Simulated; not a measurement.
# Cs4H4, a composed functional: a self-consistent calculation at fixed positions

Program: an electronic-structure code (development build), plane waves with its own PAW datasets. The cell is strained, with displaced atoms. It was generated, and needn't be a real material.

## Input

Lengths are in Å, energies in eV and positions fractional. Keys for the starting density, mixing and convergence are left out.

```yaml
crystal:
  lattice:
    - [-6.130652, 2.951343, 3.111788]
    - [2.987566, -3.221648, 6.338361]
    - [3.09286, 3.113255, -0.106844]
  atoms:
    - { symbol: Cs, position: [0.974509, 0.999025, 0.005463] }
    - { symbol: Cs, position: [0.006385, 0.503861, 0.502365] }
    - { symbol: Cs, position: [0.488283, 0.748945, 0.243734] }
    - { symbol: Cs, position: [0.492887, 0.250231, 0.760062] }
    - { symbol: H, position: [0.257586, 0.373834, 0.094038] }
    - { symbol: H, position: [0.224756, 0.906679, 0.617783] }
    - { symbol: H, position: [0.766194, 0.136613, 0.395823] }
    - { symbol: H, position: [0.747326, 0.613892, 0.870256] }
kpoints:
  mp_grid: { grid: [3, 3, 4], shift: [0.5, 0.5, 0.0] }
magnetization:
  spin_polarized: false
scf:
  occupations: { method: methfessel_paxton, width: 0.0785 }
  lower_state_search: "off"
hamiltonian:
  pseudopotentials: { kind: paw }
  xc:
    exchange: { pbe: { weight: 1.0, kappa: 0.789, mu: 0.2045 } }
    correlation: pbe
basis:
  ecutwfc: 420
```

## Result

- Free energy: -22688.1811 eV per cell, -2836.0226 eV per atom (its zero depends on the PAW datasets)
- Energy extrapolated to zero smearing: -22688.1811 eV per cell
- Valence electrons: 40
- k-points at the start of the run: 19
- Spin: not polarised

Electrons near each atom are the smooth valence density's integral over a sphere (radii in Å: Cs 1.40, H 0.66). The spheres may overlap, only waves up to 11 Å⁻¹ are summed, and the values aren't ionic charges.

| Atom | Electrons |
|---|---|
| Cs 1 | 6.70 |
| Cs 2 | 6.69 |
| Cs 3 | 6.69 |
| Cs 4 | 6.70 |
| H 5 | 0.60 |
| H 6 | 0.60 |
| H 7 | 0.60 |
| H 8 | 0.60 |

Long-wave Fourier components of the smooth valence density, as its integral over the cell times exp(-iG·r), in electrons:

| h k l | d, Å | Re | Im |
|---|---|---|---|
| 0 1 0 | 7.604 | 0.00 | -0.11 |
| 1 0 0 | 7.025 | 0.17 | 0.02 |
| 1 -1 0 | 5.634 | 0.15 | 0.73 |
| 1 1 0 | 4.788 | 0.36 | 1.12 |
| 1 0 -1 | 4.212 | -0.69 | 0.79 |
| 0 0 1 | 4.159 | 0.48 | 0.16 |
| 0 2 0 | 3.802 | 0.38 | -0.26 |
| 0 1 -1 | 3.799 | -0.52 | 0.05 |
| 1 -1 -1 | 3.691 | -0.08 | 0.14 |
| 1 1 -1 | 3.679 | 12.7 | 1.53 |
| 1 -2 0 | 3.596 | 12.5 | 0.69 |
| 0 1 1 | 3.515 | 12.0 | -0.27 |
| 2 0 0 | 3.513 | 11.7 | 1.79 |
| 2 -1 0 | 3.405 | -0.34 | 1.02 |

This state isn't known to be the ground state.
